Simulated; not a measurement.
# Mg2Ti2O6, r2SCAN +U: a self-consistent calculation at fixed positions

Program: an electronic-structure code (development build), plane waves with its own PAW datasets. The cell matches entry 9011261 of the Crystallography Open Database, at 1.045 times its volume per atom.

## Input

Lengths are in Å, energies in eV and positions fractional. Keys for the starting density, mixing and convergence are left out.

```yaml
crystal:
  lattice:
    - [5.129128, 0.0, 0.0]
    - [-2.564564, 4.441957, 0.0]
    - [-2.564564, 1.480652, 4.701215]
  atoms:
    - { symbol: Mg, position: [0.3557, 0.6443, 0.0671] }
    - { symbol: Mg, position: [0.6443, 0.3557, 0.9329] }
    - { symbol: Ti, position: [0.1451, 0.8549, 0.4353] }
    - { symbol: Ti, position: [0.8549, 0.1451, 0.5647] }
    - { symbol: O, position: [0.56226, 0.77511, 0.73905] }
    - { symbol: O, position: [0.22489, 0.0481, 0.73905] }
    - { symbol: O, position: [0.9519, 0.43774, 0.73905] }
    - { symbol: O, position: [0.43774, 0.22489, 0.26095] }
    - { symbol: O, position: [0.77511, 0.9519, 0.26095] }
    - { symbol: O, position: [0.0481, 0.56226, 0.26095] }
kpoints:
  mp_grid: { grid: [4, 4, 4], shift: [0.0, 0.0, 0.0] }
magnetization:
  spin_polarized: false
scf:
  occupations: { method: gaussian, width: 0.0695 }
hamiltonian:
  pseudopotentials: { kind: paw }
  xc: r2scan
  hubbard:
    projectors: all-electron-ortho-atomic
    sites:
      - { species: Ti, l: d, u_eff: 6.86 }
      - { species: O, l: p, u_eff: 0.0 }
    v: [{ species: [Ti, O], l: [d, p], v: 1.47, r_cut: 2.274 }]
basis:
  ecutwfc: 500
```

## Result

- Free energy: -12282.6145 eV per cell, -1228.2615 eV per atom (its zero depends on the PAW datasets)
- Energy extrapolated to zero smearing: -12282.6145 eV per cell
- Valence electrons: 80
- k-points at the start of the run: 14
- Spin: not polarised

Electrons near each atom are the smooth valence density's integral over a sphere (radii in Å: Mg 1.40, Ti 1.40, O 0.95). The spheres may overlap, only waves up to 11 Å⁻¹ are summed, and the values aren't ionic charges.

| Atom | Electrons |
|---|---|
| Mg 1 | 9.42 |
| Mg 2 | 9.42 |
| Ti 3 | 11.70 |
| Ti 4 | 11.70 |
| O 5 | 5.81 |
| O 6 | 5.81 |
| O 7 | 5.81 |
| O 8 | 5.81 |
| O 9 | 5.81 |
| O 10 | 5.81 |

Long-wave Fourier components of the smooth valence density, as its integral over the cell times exp(-iG·r), in electrons:

| h k l | d, Å | Re | Im |
|---|---|---|---|
| 0 0 1 | 4.701 | -4.01 | 0.00 |
| 0 1 0 | 4.237 | 2.80 | 0.00 |
| 1 -1 -1 | 4.237 | 2.80 | 0.00 |
| 1 0 0 | 4.237 | 2.80 | 0.00 |
| 0 1 1 | 3.759 | -11.1 | 0.00 |
| 1 0 -1 | 3.759 | -11.1 | 0.00 |
| 1 -1 0 | 3.759 | -11.1 | 0.00 |
| 0 1 -1 | 2.762 | -21.1 | 0.00 |
| 1 -1 -2 | 2.762 | -21.1 | 0.00 |
| 1 0 1 | 2.762 | -21.1 | 0.00 |
| 1 1 0 | 2.565 | 13.9 | 0.00 |
| 1 -2 -1 | 2.565 | 13.9 | 0.00 |
| 2 -1 -1 | 2.565 | 13.9 | 0.00 |
| 1 0 -2 | 2.381 | -0.61 | 0.00 |

This state isn't known to be the ground state.
